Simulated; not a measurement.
# K4ZnAs2, PBE: a self-consistent calculation at fixed positions

Program: an electronic-structure code (development build), plane waves with its own PAW datasets. The cell is strained, with displaced atoms. It was generated, and needn't be a real material.

## Input

Lengths are in Å, energies in eV and positions fractional. Keys for the starting density, mixing and convergence are left out.

```yaml
crystal:
  lattice:
    - [5.763778, 0.008481, -0.008402]
    - [2.888834, 4.95977, 0.004462]
    - [2.871129, 1.671653, 8.978964]
  atoms:
    - { symbol: K, position: [0.779151, 0.816602, 0.618561] }
    - { symbol: K, position: [0.252441, 0.157675, 0.366328] }
    - { symbol: K, position: [0.653983, 0.587634, 0.15452] }
    - { symbol: K, position: [0.356124, 0.480699, 0.800719] }
    - { symbol: Zn, position: [0.958031, 0.017986, 0.979983] }
    - { symbol: As, position: [0.943753, 0.8943, 0.259345] }
    - { symbol: As, position: [0.141126, 0.055424, 0.75605] }
kpoints:
  mp_grid: { grid: [4, 4, 2], shift: [0.0, 0.5, 0.0] }
magnetization:
  spin_polarized: false
scf:
  occupations: { method: gaussian, width: 0.0103 }
  lower_state_search: "off"
hamiltonian:
  pseudopotentials: { kind: paw }
  xc: pbe
basis:
  ecutwfc: 420
```

## Result

- Free energy: -19184.5847 eV per cell, -2740.6550 eV per atom (its zero depends on the PAW datasets)
- Energy extrapolated to zero smearing: -19184.5847 eV per cell
- Valence electrons: 78
- k-points at the start of the run: 16
- Spin: not polarised

Electrons near each atom are the smooth valence density's integral over a sphere (radii in Å: K 1.40, Zn 1.40, As 1.40). The spheres may overlap, only waves up to 11 Å⁻¹ are summed, and the values aren't ionic charges.

| Atom | Electrons |
|---|---|
| K 1 | 7.85 |
| K 2 | 7.84 |
| K 3 | 7.82 |
| K 4 | 7.88 |
| Zn 5 | 11.46 |
| As 6 | 13.95 |
| As 7 | 14.27 |

Long-wave Fourier components of the smooth valence density, as its integral over the cell times exp(-iG·r), in electrons:

| h k l | d, Å | Re | Im |
|---|---|---|---|
| 0 0 1 | 8.980 | 6.75 | 1.84 |
| 1 1 1 | 4.905 | 25.6 | 0.31 |
| 1 0 0 | 4.897 | 23.3 | -2.72 |
| 0 1 0 | 4.871 | 26.5 | 5.66 |
| 1 1 0 | 4.679 | 13.5 | -0.48 |
| 1 0 1 | 4.661 | 19.0 | 0.54 |
| 0 1 1 | 4.656 | 7.67 | -0.02 |
| 0 0 2 | 4.490 | -23.5 | 2.71 |
| 1 0 -1 | 4.011 | -8.41 | 5.19 |
| 1 1 2 | 4.007 | -6.40 | 6.03 |
| 0 1 -1 | 3.985 | -6.95 | -1.48 |
| 1 1 -1 | 3.662 | 10.9 | -3.71 |
| 0 1 2 | 3.654 | 8.97 | 2.54 |
| 1 0 2 | 3.648 | 13.5 | 14.0 |

This state isn't known to be the ground state.
